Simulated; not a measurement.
# Se2NdTl, r2SCAN with spin-orbit coupling: a self-consistent calculation at fixed positions

Program: an electronic-structure code (development build), plane waves with its own PAW datasets. The cell is a known structure type with other elements put in, at an estimated volume. It was generated, and needn't be a real material.

## Input

Lengths are in Å, energies in eV and positions fractional. Keys for the starting density, mixing and convergence are left out.

```yaml
crystal:
  lattice:
    - [4.156133, 0.0, 0.0]
    - [-2.078067, 3.599318, 0.0]
    - [0.0, -2.399543, 7.412563]
  atoms:
    - { symbol: Se, position: [0.2351, 0.4702, 0.7053] }
    - { symbol: Se, position: [0.7649, 0.5298, 0.2947] }
    - { symbol: Nd, position: [0.5, 0.0, 0.5], spin: 3, spin_axis: [0.0, -0.30798, 0.95139] }
    - { symbol: Tl, position: [0.0, 0.0, 0.0] }
kpoints:
  mp_grid: { grid: [5, 5, 3], shift: [0.0, 0.5, 0.5] }
magnetization:
  noncollinear: true
  spin_orbit: true
scf:
  occupations: { method: fermi_dirac, width: 0.0124 }
hamiltonian:
  pseudopotentials: { kind: paw_fr }
  xc: r2scan
basis:
  ecutwfc: 500
```

## Result

- Free energy: -29710.7977 eV per cell, -7427.6994 eV per atom (its zero depends on the PAW datasets)
- Energy extrapolated to zero smearing: -29710.7977 eV per cell
- Valence electrons: 59
- k-points at the start of the run: 24
- Spin: spinor wavefunctions
- Total spin moment of the cell: about (0.0, -0.9, 2.8) μB

Electrons near each atom are the smooth valence density's integral over a sphere (radii in Å: Se 1.40, Nd 1.40, Tl 1.40). The spheres may overlap, only waves up to 11 Å⁻¹ are summed, and the values aren't ionic charges. The spin moments are the program's own, under a smooth weight round each atom that overlaps its neighbours', so an atom can show some of a neighbour's spin and they needn't add up to the total.

| Atom | Electrons | Spin moment (x, y, z), μB |
|---|---|---|
| Se 1 | 15.19 | 0.00, 0.01, -0.03 |
| Se 2 | 15.19 | 0.00, 0.01, -0.03 |
| Nd 3 | 11.55 | 0.00, -0.88, 2.73 |
| Tl 4 | 11.22 | 0.00, 0.00, -0.01 |

Long-wave Fourier components of the smooth valence density, as its integral over the cell times exp(-iG·r), in electrons:

| h k l | d, Å | Re | Im |
|---|---|---|---|
| 0 0 1 | 7.413 | -8.81 | 0.00 |
| 0 0 2 | 3.706 | -4.31 | 0.00 |
| 0 1 -1 | 3.553 | 2.55 | 0.00 |
| 1 0 0 | 3.553 | 2.55 | 0.00 |
| 1 -1 0 | 3.553 | 2.55 | 0.00 |
| 0 1 0 | 3.424 | -7.87 | 0.00 |
| 1 0 -1 | 3.424 | -7.87 | 0.00 |
| 1 -1 1 | 3.424 | -7.87 | 0.00 |
| 1 0 1 | 3.021 | 34.1 | 0.00 |
| 1 -1 -1 | 3.021 | 34.1 | 0.00 |
| 0 1 -2 | 3.021 | 34.1 | 0.00 |
| 0 1 1 | 2.798 | 9.89 | 0.00 |
| 1 0 -2 | 2.798 | 9.89 | 0.00 |
| 1 -1 2 | 2.798 | 9.89 | 0.00 |

This state isn't known to be the ground state. An open f shell has many self-consistent states, and a run often ends in a higher one.
